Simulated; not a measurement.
# F4S4Hg6, PBE: a self-consistent calculation at fixed positions

Program: an electronic-structure code (development build), plane waves with its own PAW datasets. The cell is strained, with displaced atoms. It was generated, and needn't be a real material.

## Input

Lengths are in Å, energies in eV and positions fractional. Keys for the starting density, mixing and convergence are left out.

```yaml
crystal:
  lattice:
    - [-4.196462, 4.20177, 4.288162]
    - [4.068048, -3.997376, 3.955355]
    - [4.326161, 4.127076, -4.083768]
  atoms:
    - { symbol: F, position: [0.082948, 0.089687, 0.081345] }
    - { symbol: F, position: [0.507838, 0.003956, 0.435728] }
    - { symbol: F, position: [0.420465, 0.485155, 0.986976] }
    - { symbol: F, position: [0.98412, 0.408824, 0.498756] }
    - { symbol: S, position: [0.573163, 0.579262, 0.580881] }
    - { symbol: S, position: [0.492786, 0.012112, 0.932528] }
    - { symbol: S, position: [0.931873, 0.503662, 0.008923] }
    - { symbol: S, position: [0.97863, 0.923989, 0.501007] }
    - { symbol: Hg, position: [0.268134, 0.57559, 0.350625] }
    - { symbol: Hg, position: [0.760511, 0.93513, 0.190783] }
    - { symbol: Hg, position: [0.331499, 0.26251, 0.583787] }
    - { symbol: Hg, position: [0.175351, 0.749193, 0.92095] }
    - { symbol: Hg, position: [0.576176, 0.302374, 0.248913] }
    - { symbol: Hg, position: [0.915714, 0.166962, 0.752769] }
kpoints:
  mp_grid: { grid: [3, 3, 3], shift: [0.0, 0.0, 0.0] }
magnetization:
  spin_polarized: false
scf:
  occupations: { method: fermi_dirac }
  lower_state_search: "off"
hamiltonian:
  pseudopotentials: { kind: paw }
  xc: pbe
basis:
  ecutwfc: 420
```

## Result

- Free energy: -89721.2123 eV per cell, -6408.6580 eV per atom (its zero depends on the PAW datasets)
- Energy extrapolated to zero smearing: -89721.2123 eV per cell
- Valence electrons: 172
- k-points at the start of the run: 14
- Spin: not polarised

Electrons near each atom are the smooth valence density's integral over a sphere (radii in Å: F 0.96, S 1.32, Hg 1.40). The spheres may overlap, only waves up to 11 Å⁻¹ are summed, and the values aren't ionic charges.

| Atom | Electrons |
|---|---|
| F 1 | 6.61 |
| F 2 | 6.61 |
| F 3 | 6.61 |
| F 4 | 6.61 |
| S 5 | 5.43 |
| S 6 | 5.42 |
| S 7 | 5.27 |
| S 8 | 5.39 |
| Hg 9 | 18.56 |
| Hg 10 | 18.55 |
| Hg 11 | 18.52 |
| Hg 12 | 18.54 |
| Hg 13 | 18.55 |
| Hg 14 | 18.54 |

Long-wave Fourier components of the smooth valence density, as its integral over the cell times exp(-iG·r), in electrons:

| h k l | d, Å | Re | Im |
|---|---|---|---|
| 0 0 1 | 6.004 | -3.41 | -14.6 |
| 1 0 0 | 6.003 | -1.99 | -14.8 |
| 1 0 -1 | 5.972 | -0.68 | -17.0 |
| 1 -1 0 | 5.814 | -0.26 | 18.8 |
| 0 1 0 | 5.784 | 2.15 | -20.3 |
| 0 1 -1 | 5.710 | 3.70 | 17.7 |
| 1 -1 -1 | 4.194 | -10.2 | -5.99 |
| 1 -1 1 | 4.159 | -9.43 | -4.18 |
| 1 1 -1 | 4.116 | -10.1 | -3.77 |
| 1 0 1 | 3.472 | 22.3 | 26.9 |
| 1 0 -2 | 3.454 | -19.3 | -33.1 |
| 2 0 -1 | 3.454 | 18.6 | -30.7 |
| 2 -1 -1 | 3.438 | -17.7 | 34.8 |
| 0 1 1 | 3.438 | 17.3 | 22.8 |

This state isn't known to be the ground state.
